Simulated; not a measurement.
# HfNi2Sn, r2SCAN with spin-orbit coupling: a self-consistent calculation at fixed positions

Program: an electronic-structure code (development build), plane waves with its own PAW datasets. The cell matches entry 1523151 of the Crystallography Open Database, at 1.016 times its volume per atom.

## Input

Lengths are in Å, energies in eV and positions fractional. Keys for the starting density, mixing and convergence are left out.

```yaml
crystal:
  lattice:
    - [0.0, 3.136841, 3.136841]
    - [3.136841, 0.0, 3.136841]
    - [3.136841, 3.136841, 0.0]
  atoms:
    - { symbol: Hf, position: [0.5, 0.5, 0.5] }
    - { symbol: Ni, position: [0.25, 0.25, 0.25], spin: 2, spin_axis: [0.70711, 0.70711, 0.0] }
    - { symbol: Ni, position: [0.75, 0.75, 0.75], spin: 2, spin_axis: [0.70711, 0.70711, 0.0] }
    - { symbol: Sn, position: [0.0, 0.0, 0.0] }
kpoints:
  mp_grid: { grid: [5, 5, 5], shift: [0.0, 0.0, 0.0] }
magnetization:
  noncollinear: true
  spin_orbit: true
scf:
  occupations: { method: fermi_dirac }
hamiltonian:
  pseudopotentials: { kind: paw_fr }
  xc: r2scan
basis:
  ecutwfc: 500
```

## Result

- Free energy: -33425.4227 eV per cell, -8356.3557 eV per atom (its zero depends on the PAW datasets)
- Energy extrapolated to zero smearing: -33425.4012 eV per cell
- Valence electrons: 76
- k-points at the start of the run: 27
- Spin: spinor wavefunctions, with every site's spin moment under 0.01 μB

Electrons near each atom are the smooth valence density's integral over a sphere (radii in Å: Hf 1.40, Ni 1.38, Sn 1.40). The spheres may overlap, only waves up to 11 Å⁻¹ are summed, and the values aren't ionic charges.

| Atom | Electrons |
|---|---|
| Hf 1 | 24.04 |
| Ni 2 | 17.92 |
| Ni 3 | 17.92 |
| Sn 4 | 12.49 |

Long-wave Fourier components of the smooth valence density, as its integral over the cell times exp(-iG·r), in electrons:

| h k l | d, Å | Re | Im |
|---|---|---|---|
| 0 0 1 | 3.622 | -9.94 | 0.00 |
| 0 1 0 | 3.622 | -9.94 | 0.00 |
| 1 0 0 | 3.622 | -9.94 | 0.00 |
| 1 1 1 | 3.622 | -9.94 | 0.00 |
| 0 1 1 | 3.137 | -1.60 | 0.00 |
| 1 0 1 | 3.137 | -1.60 | 0.00 |
| 1 1 0 | 3.137 | -1.60 | 0.00 |
| 0 1 -1 | 2.218 | 42.2 | 0.00 |
| 1 0 -1 | 2.218 | 42.2 | 0.00 |
| 1 1 2 | 2.218 | 42.2 | 0.00 |
| 1 2 1 | 2.218 | 42.2 | 0.00 |
| 1 -1 0 | 2.218 | 42.2 | 0.00 |
| 2 1 1 | 2.218 | 42.2 | 0.00 |
| 0 1 2 | 1.892 | -6.51 | 0.00 |

This state isn't known to be the ground state.
